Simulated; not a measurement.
# Au2SiGaGd, PBE with spin-orbit coupling: a self-consistent calculation at fixed positions

Program: an electronic-structure code (development build), plane waves with its own PAW datasets. The cell is a crystal's, with a point defect. It was generated, and needn't be a real material.

## Input

Lengths are in Å, energies in eV and positions fractional. Keys for the starting density, mixing and convergence are left out.

```yaml
crystal:
  lattice:
    - [-0.001393, 4.301405, -0.014885]
    - [4.278102, -0.001393, -0.013443]
    - [2.154264, 2.167624, -5.120222]
  atoms:
    - { symbol: Au, position: [0.76933, 0.244882, 0.486727] }
    - { symbol: Au, position: [0.223761, 0.754727, 0.499848] }
    - { symbol: Si, position: [0.367877, 0.386632, 0.246954] }
    - { symbol: Ga, position: [0.651618, 0.613695, 0.742881] }
    - { symbol: Gd, position: [0.989956, 0.017441, 0.020814], spin: 7, spin_axis: [-0.91534, 0.22579, -0.33343] }
kpoints:
  mp_grid: { grid: [5, 5, 4], shift: [0.0, 0.5, 0.5] }
magnetization:
  noncollinear: true
  spin_orbit: true
scf:
  occupations: { method: fermi_dirac, width: 0.0384 }
hamiltonian:
  pseudopotentials: { kind: paw_fr }
  xc: pbe
basis:
  ecutwfc: 420
```

## Result

- Free energy: -40137.2669 eV per cell, -8027.4534 eV per atom (its zero depends on the PAW datasets)
- Energy extrapolated to zero smearing: -40137.2607 eV per cell
- Valence electrons: 73
- k-points at the start of the run: 100
- Spin: spinor wavefunctions
- Total spin moment of the cell: about (-6.6, -1.3, -1.5) μB

Electrons near each atom are the smooth valence density's integral over a sphere (radii in Å: Au 1.40, Si 1.40, Ga 1.40, Gd 1.40). The spheres may overlap, only waves up to 11 Å⁻¹ are summed, and the values aren't ionic charges. The spin moments are the program's own, under a smooth weight round each atom that overlaps its neighbours', so an atom can show some of a neighbour's spin and they needn't add up to the total.

| Atom | Electrons | Spin moment (x, y, z), μB |
|---|---|---|
| Au 1 | 18.14 | 0.00, 0.00, 0.00 |
| Au 2 | 18.15 | 0.00, 0.00, 0.00 |
| Si 3 | 3.64 | 0.02, 0.00, 0.00 |
| Ga 4 | 12.54 | 0.01, 0.00, 0.00 |
| Gd 5 | 15.66 | -6.29, -1.28, -1.41 |

Long-wave Fourier components of the smooth valence density, as its integral over the cell times exp(-iG·r), in electrons:

| h k l | d, Å | Re | Im |
|---|---|---|---|
| 0 0 1 | 5.106 | -17.9 | 5.42 |
| 1 0 1 | 3.974 | 0.14 | -6.15 |
| 0 1 1 | 3.955 | 2.53 | -9.81 |
| 1 0 0 | 3.954 | 9.40 | 7.90 |
| 0 1 0 | 3.937 | 4.16 | 4.12 |
| 1 -1 0 | 3.034 | -3.02 | -0.71 |
| 1 1 1 | 3.032 | -3.02 | -3.88 |
| 1 0 2 | 2.678 | 16.4 | -7.61 |
| 0 1 2 | 2.672 | 18.4 | -7.66 |
| 1 0 -1 | 2.660 | 12.9 | 5.98 |
| 0 1 -1 | 2.655 | 15.7 | 5.78 |
| 1 1 2 | 2.618 | 29.0 | 7.16 |
| 1 -1 1 | 2.609 | 30.9 | 9.21 |
| 1 -1 -1 | 2.608 | 26.1 | -5.09 |

This state isn't known to be the ground state.
